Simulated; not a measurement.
# Ir2Sb6, PBEsol: a self-consistent calculation at fixed positions

Program: an electronic-structure code (development build), plane waves with its own PAW datasets. The cell is a known structure type with other elements put in, then strained and with its atoms displaced. It was generated, and needn't be a real material.

## Input

Lengths are in Å, energies in eV and positions fractional. Keys for the starting density, mixing and convergence are left out.

```yaml
crystal:
  lattice:
    - [5.809327, 0.095965, -0.000216]
    - [0.095965, 5.863762, -0.038095]
    - [-0.000216, -0.038095, 6.001343]
  atoms:
    - { symbol: Ir, position: [0.994552, 0.037819, 0.010358] }
    - { symbol: Ir, position: [0.480005, 0.523025, 0.511555] }
    - { symbol: Sb, position: [0.245309, 0.064985, 0.5658] }
    - { symbol: Sb, position: [0.537975, 0.75395, 0.967909] }
    - { symbol: Sb, position: [0.719173, 0.018657, 0.409001] }
    - { symbol: Sb, position: [0.45895, 0.23484, 0.971907] }
    - { symbol: Sb, position: [0.077595, 0.480502, 0.722702] }
    - { symbol: Sb, position: [0.948472, 0.491358, 0.283151] }
kpoints:
  mp_grid: { grid: [3, 3, 3], shift: [0.5, 0.5, 0.0] }
magnetization:
  spin_polarized: false
scf:
  occupations: { method: fermi_dirac }
  lower_state_search: "off"
hamiltonian:
  pseudopotentials: { kind: paw }
  xc: pbesol
basis:
  ecutwfc: 420
```

## Result

- Free energy: -62041.0345 eV per cell, -7755.1293 eV per atom (its zero depends on the PAW datasets)
- Energy extrapolated to zero smearing: -62040.9454 eV per cell
- Valence electrons: 124
- k-points at the start of the run: 14
- Spin: not polarised

Electrons near each atom are the smooth valence density's integral over a sphere (radii in Å: Ir 1.40, Sb 1.40). The spheres may overlap, only waves up to 11 Å⁻¹ are summed, and the values aren't ionic charges.

| Atom | Electrons |
|---|---|
| Ir 1 | 15.61 |
| Ir 2 | 15.67 |
| Sb 3 | 13.07 |
| Sb 4 | 12.94 |
| Sb 5 | 12.97 |
| Sb 6 | 13.05 |
| Sb 7 | 13.16 |
| Sb 8 | 12.98 |

Long-wave Fourier components of the smooth valence density, as the integral over the cell of the density times exp(-iG·r), in electrons:

| h k l | d, Å | Re | Im |
|---|---|---|---|
| 0 0 1 | 6.001 | -2.16 | 3.23 |
| 0 1 0 | 5.861 | 0.23 | -10.0 |
| 1 0 0 | 5.807 | -3.28 | -3.71 |
| 0 1 -1 | 4.220 | 10.8 | 4.01 |
| 1 1 0 | 4.195 | -6.84 | -2.50 |
| 1 0 1 | 4.174 | 20.9 | -2.13 |
| 1 0 -1 | 4.173 | -16.7 | 8.09 |
| 0 1 1 | 4.166 | 13.2 | -2.80 |
| 1 -1 0 | 4.059 | 10.2 | 10.5 |
| 1 1 -1 | 3.453 | -0.75 | 0.20 |
| 1 1 1 | 3.424 | 3.39 | -4.18 |
| 1 -1 1 | 3.376 | 5.80 | 5.05 |
| 1 -1 -1 | 3.348 | 5.24 | -5.57 |
| 0 0 2 | 3.001 | 29.2 | 5.78 |

This state isn't known to be the ground state.
